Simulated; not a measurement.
# Rh4Y2, PBE: a self-consistent calculation at fixed positions

Program: an electronic-structure code (development build), plane waves with its own PAW datasets. The cell is strained, with displaced atoms. It was generated, and needn't be a real material.

## Input

Lengths are in Å, energies in eV and positions fractional. Keys for the starting density, mixing and convergence are left out.

```yaml
crystal:
  lattice:
    - [0.110571, 3.758641, 3.833441]
    - [3.758471, 0.020147, 3.923866]
    - [3.669176, 3.759771, 0.109441]
  atoms:
    - { symbol: Rh, position: [0.633656, 0.621371, 0.627835], spin: 1, spin_axis: [0.69828, 0.71552, 0.02083] }
    - { symbol: Rh, position: [0.144769, 0.611836, 0.629242], spin: -1, spin_axis: [0.69828, 0.71552, 0.02083] }
    - { symbol: Rh, position: [0.641036, 0.633821, 0.12442], spin: 1, spin_axis: [0.69828, 0.71552, 0.02083] }
    - { symbol: Rh, position: [0.587325, 0.130251, 0.645983], spin: -1, spin_axis: [0.69828, 0.71552, 0.02083] }
    - { symbol: "Y", position: [0.957045, 0.014035, 0.029388] }
    - { symbol: "Y", position: [0.280337, 0.245458, 0.263896] }
kpoints:
  mp_grid: { grid: [4, 4, 4], shift: [0.0, 0.5, 0.5] }
magnetization:
  noncollinear: true
  spin_orbit: false
scf:
  occupations: { method: fermi_dirac, width: 0.0562 }
hamiltonian:
  pseudopotentials: { kind: paw }
  xc: pbe
basis:
  ecutwfc: 420
```

## Result

- Free energy: -33312.6115 eV per cell, -5552.1019 eV per atom (its zero depends on the PAW datasets)
- Energy extrapolated to zero smearing: -33312.5915 eV per cell
- Valence electrons: 90
- k-points at the start of the run: 32
- Spin: spinor wavefunctions, with every site's spin moment under 0.01 μB

Electrons near each atom are the smooth valence density's integral over a sphere (radii in Å: Rh 1.40, Y 1.40). The spheres may overlap, only waves up to 11 Å⁻¹ are summed, and the values aren't ionic charges.

| Atom | Electrons |
|---|---|
| Rh 1 | 16.41 |
| Rh 2 | 16.47 |
| Rh 3 | 16.45 |
| Rh 4 | 16.46 |
| Y 5 | 9.01 |
| Y 6 | 9.03 |

Long-wave Fourier components of the smooth valence density, as its integral over the cell times exp(-iG·r), in electrons:

| h k l | d, Å | Re | Im |
|---|---|---|---|
| 1 1 1 | 4.413 | -10.7 | -10.9 |
| 0 1 0 | 4.381 | -12.3 | 10.3 |
| 0 0 1 | 4.244 | -10.6 | 11.9 |
| 1 0 0 | 4.242 | -14.9 | 11.5 |
| 1 1 0 | 3.820 | -4.45 | 2.17 |
| 1 0 1 | 3.749 | 3.74 | 2.25 |
| 0 1 1 | 3.655 | 3.19 | -1.53 |
| 1 2 1 | 2.714 | 8.80 | -3.44 |
| 2 1 1 | 2.682 | 7.87 | 2.64 |
| 0 1 -1 | 2.669 | 8.90 | 2.03 |
| 1 1 2 | 2.624 | 8.46 | -1.69 |
| 1 -1 0 | 2.610 | 8.77 | -1.13 |
| 1 0 -1 | 2.573 | 7.51 | 6.31 |
| 2 2 1 | 2.329 | 16.1 | -12.2 |

This state isn't known to be the ground state.
